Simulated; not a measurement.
# Si2Ru3La, PBE: a self-consistent calculation at fixed positions

Program: an electronic-structure code (development build), plane waves with its own PAW datasets. The cell is a known structure type with other elements put in, at an estimated volume. It was generated, and needn't be a real material.

## Input

Lengths are in Å, energies in eV and positions fractional. Keys for the starting density, mixing and convergence are left out.

```yaml
crystal:
  lattice:
    - [3.032247, 5.252003, 0.0]
    - [-3.032247, 5.252003, 0.0]
    - [0.0, 0.0, 3.252429]
  atoms:
    - { symbol: Si, position: [0.3333, 0.3334, 0.0] }
    - { symbol: Si, position: [0.6666, 0.6667, 0.0] }
    - { symbol: Ru, position: [0.5, 0.5, 0.5] }
    - { symbol: Ru, position: [0.5, 0.0, 0.5] }
    - { symbol: Ru, position: [0.0, 0.5, 0.5] }
    - { symbol: La, position: [0.0, 0.0, 0.0] }
kpoints:
  mp_grid: { grid: [4, 4, 6], shift: [0.0, 0.0, 0.5] }
magnetization:
  spin_polarized: false
scf:
  occupations: { method: fermi_dirac, width: 0.0242 }
  lower_state_search: "off"
hamiltonian:
  pseudopotentials: { kind: paw }
  xc: pbe
basis:
  ecutwfc: 420
```

## Result

- Free energy: -25161.4804 eV per cell, -4193.5801 eV per atom (its zero depends on the PAW datasets)
- Energy extrapolated to zero smearing: -25161.4779 eV per cell
- Valence electrons: 67
- k-points at the start of the run: 21
- Spin: not polarised

Electrons near each atom are the smooth valence density's integral over a sphere (radii in Å: Si 1.40, Ru 1.40, La 1.40). The spheres may overlap, only waves up to 11 Å⁻¹ are summed, and the values aren't ionic charges.

| Atom | Electrons |
|---|---|
| Si 1 | 4.11 |
| Si 2 | 4.11 |
| Ru 3 | 15.36 |
| Ru 4 | 15.36 |
| Ru 5 | 15.36 |
| La 6 | 8.20 |

Long-wave Fourier components of the smooth valence density, as its integral over the cell times exp(-iG·r), in electrons:

| h k l | d, Å | Re | Im |
|---|---|---|---|
| 0 1 0 | 5.252 | -8.52 | 0.00 |
| 1 0 0 | 5.252 | -8.52 | 0.00 |
| 1 1 0 | 5.252 | -8.52 | 0.00 |
| 0 0 1 | 3.252 | -23.9 | 0.00 |
| 1 -1 0 | 3.032 | -3.71 | 0.00 |
| 1 2 0 | 3.032 | -3.71 | 0.00 |
| 2 1 0 | 3.032 | -3.71 | 0.00 |
| 0 1 1 | 2.765 | 11.5 | 0.00 |
| 0 1 -1 | 2.765 | 11.5 | 0.00 |
| 1 0 1 | 2.765 | 11.5 | 0.00 |
| 1 0 -1 | 2.765 | 11.5 | 0.00 |
| 1 1 1 | 2.765 | 11.5 | 0.00 |
| 1 1 -1 | 2.765 | 11.5 | 0.00 |
| 0 2 0 | 2.626 | 27.5 | 0.00 |

This state isn't known to be the ground state.
